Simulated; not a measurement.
# PbS, HSE06 with spin-orbit coupling: a self-consistent calculation at fixed positions

Program: an electronic-structure code (development build), plane waves with its own PAW datasets. The cell is strained, with displaced atoms. It was generated, and needn't be a real material.

## Input

Lengths are in Å, energies in eV and positions fractional. Keys for the starting density, mixing and convergence are left out.

```yaml
crystal:
  lattice:
    - [0.062928, 2.871325, 2.976153]
    - [2.950772, 8.5e-05, 3.038996]
    - [2.858471, 2.841867, 0.092387]
  atoms:
    - { symbol: Pb, position: [0.991565, 0.996785, 0.01055] }
    - { symbol: S, position: [0.500287, 0.496946, 0.489451] }
kpoints:
  mp_grid: { grid: [3, 3, 3], shift: [0, 0, 0] }
magnetization:
  noncollinear: true
  spin_orbit: true
scf:
  occupations: { method: fermi_dirac }
hamiltonian:
  pseudopotentials: { kind: paw_fr }
  xc: hse06
basis:
  ecutwfc: 420
```

## Result

The hybrid ran on the mesh above. Its free energy and density were then corrected to a 5×5×6 mesh, by adding the change that a PBE run showed between the two meshes.

- Free energy: -12824.0151 eV per cell, -6412.0076 eV per atom (its zero depends on the PAW datasets)
- Valence electrons: 20
- k-points at the start of the run: 14
- Spin: spinor wavefunctions, with every site's spin moment under 0.01 μB

Electrons near each atom are the smooth valence density's integral over a sphere (radii in Å: Pb 1.40, S 1.32). The spheres may overlap, only waves up to 11 Å⁻¹ are summed, and the values aren't ionic charges.

| Atom | Electrons |
|---|---|
| Pb 1 | 11.92 |
| S 2 | 5.31 |

Long-wave Fourier components of the smooth valence density, as its integral over the cell times exp(-iG·r), in electrons:

| h k l | d, Å | Re | Im |
|---|---|---|---|
| 0 1 0 | 3.402 | 5.17 | 0.11 |
| 1 1 1 | 3.401 | 5.18 | -0.20 |
| 1 0 0 | 3.307 | 5.08 | 0.44 |
| 0 0 1 | 3.262 | 5.07 | -0.73 |
| 1 1 0 | 2.958 | 9.96 | 0.58 |
| 0 1 1 | 2.870 | 9.58 | -0.10 |
| 1 0 1 | 2.856 | 9.53 | 0.07 |
| 1 2 1 | 2.117 | 5.73 | 0.24 |
| 2 1 1 | 2.066 | 5.43 | 0.35 |
| 0 1 -1 | 2.044 | 5.30 | 0.34 |
| 1 -1 0 | 2.035 | 5.25 | 0.13 |
| 1 1 2 | 2.014 | 5.11 | -0.13 |
| 1 0 -1 | 2.007 | 5.07 | 0.46 |
| 2 2 1 | 1.803 | 3.15 | 0.23 |

This state isn't known to be the ground state.
